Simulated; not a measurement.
# SiO4, r2SCAN: a self-consistent calculation at fixed positions

Program: an electronic-structure code (development build), plane waves with its own PAW datasets. The system is an isolated atom, molecule or cluster in a periodic box.

## Input

Lengths are in Å, energies in eV and positions fractional. Keys for the starting density, mixing and convergence are left out.

```yaml
crystal:
  lattice:
    - [12.587927, 0.0, 0.0]
    - [0.0, 12.587927, 0.0]
    - [0.0, 0.0, 12.587927]
  atoms:
    - { symbol: Si, position: [0.5, 0.5, 0.5] }
    - { symbol: O, position: [0.573730722, 0.573730722, 0.573730722] }
    - { symbol: O, position: [0.573730722, 0.426269278, 0.426269278] }
    - { symbol: O, position: [0.426269278, 0.573730722, 0.426269278] }
    - { symbol: O, position: [0.426269278, 0.426269278, 0.573730722] }
kpoints:
  mp_grid: { grid: [1, 1, 1], shift: [0.0, 0.0, 0.0] }
magnetization:
  spin_polarized: true
scf:
  occupations: { method: fermi_dirac }
hamiltonian:
  pseudopotentials: { kind: paw }
  xc: r2scan
total_charge: 1
basis:
  ecutwfc: 500
```

## Result

- Free energy: -2893.9940 eV per cell, -578.7988 eV per atom (its zero depends on the PAW datasets)
- Energy extrapolated to zero smearing: -2893.9912 eV per cell
- Valence electrons: 27
- k-points at the start of the run: 1 (the crystal's symmetry wasn't imposed)
- Spin: collinear
- Total spin moment of the cell: about 5.0 μB

Electrons near each atom are the smooth valence density's integral over a sphere (radii in Å: Si 1.40, O 0.95). The spheres may overlap, only waves up to 11 Å⁻¹ are summed, and the values aren't ionic charges. The spin moments are the program's own, from other spheres that don't overlap.

| Atom | Electrons | Spin moment, μB |
|---|---|---|
| Si 1 | 7.47 | -0.02 |
| O 2 | 5.41 | 0.94 |
| O 3 | 5.41 | 0.94 |
| O 4 | 5.41 | 0.94 |
| O 5 | 5.41 | 0.94 |

Long-wave Fourier components of the smooth valence density, as its integral over the cell times exp(-iG·r), in electrons:

| h k l | d, Å | Re | Im |
|---|---|---|---|
| 0 0 1 | 12.588 | -23.8 | 0.00 |
| 0 1 0 | 12.588 | -23.8 | 0.00 |
| 1 0 0 | 12.588 | -23.9 | 0.00 |
| 0 1 1 | 8.901 | 21.1 | 0.00 |
| 0 1 -1 | 8.901 | 21.1 | 0.00 |
| 1 0 1 | 8.901 | 21.1 | 0.00 |
| 1 0 -1 | 8.901 | 21.1 | 0.00 |
| 1 1 0 | 8.901 | 21.1 | 0.00 |
| 1 -1 0 | 8.901 | 21.1 | 0.00 |
| 1 1 1 | 7.268 | -18.7 | -2.04 |
| 1 1 -1 | 7.268 | -18.7 | 2.04 |
| 1 -1 1 | 7.268 | -18.7 | 2.04 |
| 1 -1 -1 | 7.268 | -18.7 | -2.04 |
| 0 0 2 | 6.294 | 15.6 | 0.00 |

This state isn't known to be the ground state.
